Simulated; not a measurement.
# Nd4Au2P4O2, PBE: a self-consistent calculation at fixed positions

Program: an electronic-structure code (development build), plane waves with its own PAW datasets. The cell matches entry 4333897 of the Crystallography Open Database, at 0.993 times its volume per atom.

## Input

Lengths are in Å, energies in eV and positions fractional. Keys for the starting density, mixing and convergence are left out.

```yaml
crystal:
  lattice:
    - [0.0, 4.199063, 0.0]
    - [7.492511, -2.099531, 0.0]
    - [-0.994525, 2.099531, -7.443541]
  atoms:
    - { symbol: Nd, position: [0.13227, 0.95199, 0.68745] }
    - { symbol: Nd, position: [0.86773, 0.04801, 0.31255] }
    - { symbol: Nd, position: [0.17372, 0.61602, 0.26858] }
    - { symbol: Nd, position: [0.82628, 0.38398, 0.73142] }
    - { symbol: Au, position: [0.41175, 0.6975, 0.874] }
    - { symbol: Au, position: [0.58825, 0.3025, 0.126] }
    - { symbol: P, position: [0.1488, 0.2684, 0.9708] }
    - { symbol: P, position: [0.8512, 0.7316, 0.0292] }
    - { symbol: P, position: [0.5492, 0.6454, 0.547] }
    - { symbol: P, position: [0.4508, 0.3546, 0.453] }
    - { symbol: O, position: [0.28, 0.929, 0.369] }
    - { symbol: O, position: [0.72, 0.071, 0.631] }
kpoints:
  mp_grid: { grid: [5, 3, 3], shift: [0.0, 0.0, 0.0] }
magnetization:
  spin_polarized: false
scf:
  occupations: { method: fermi_dirac }
  lower_state_search: "off"
hamiltonian:
  pseudopotentials: { kind: paw }
  xc: pbe
basis:
  ecutwfc: 420
```

## Result

- Free energy: -59789.2305 eV per cell, -4982.4359 eV per atom (its zero depends on the PAW datasets)
- Energy extrapolated to zero smearing: -59788.0715 eV per cell
- Valence electrons: 126
- k-points at the start of the run: 23
- Spin: not polarised

Electrons near each atom are the smooth valence density's integral over a sphere (radii in Å: Nd 1.40, Au 1.40, P 1.39, O 0.95). The spheres may overlap, only waves up to 11 Å⁻¹ are summed, and the values aren't ionic charges.

| Atom | Electrons |
|---|---|
| Nd 1 | 11.56 |
| Nd 2 | 11.56 |
| Nd 3 | 11.57 |
| Nd 4 | 11.57 |
| Au 5 | 18.09 |
| Au 6 | 18.09 |
| P 7 | 4.73 |
| P 8 | 4.73 |
| P 9 | 4.74 |
| P 10 | 4.74 |
| O 11 | 5.67 |
| O 12 | 5.67 |

Long-wave Fourier components of the smooth valence density, as its integral over the cell times exp(-iG·r), in electrons:

| h k l | d, Å | Re | Im |
|---|---|---|---|
| 0 0 1 | 7.444 | 4.91 | 0.00 |
| 0 1 0 | 7.426 | -2.07 | 0.00 |
| 0 1 -1 | 5.644 | -6.43 | 0.00 |
| 0 1 1 | 4.940 | -26.3 | 0.00 |
| 1 -1 1 | 3.936 | -8.22 | 0.00 |
| 1 0 0 | 3.936 | -8.22 | 0.00 |
| 1 0 1 | 3.865 | -12.5 | 0.00 |
| 1 -1 0 | 3.865 | -12.5 | 0.00 |
| 0 0 2 | 3.722 | -19.5 | 0.00 |
| 0 2 0 | 3.713 | -6.34 | 0.00 |
| 0 1 -2 | 3.519 | 21.8 | 0.00 |
| 0 2 -1 | 3.514 | -21.9 | 0.00 |
| 1 0 -1 | 3.190 | -11.9 | 0.00 |
| 1 -1 2 | 3.190 | -11.9 | 0.00 |

This state isn't known to be the ground state.
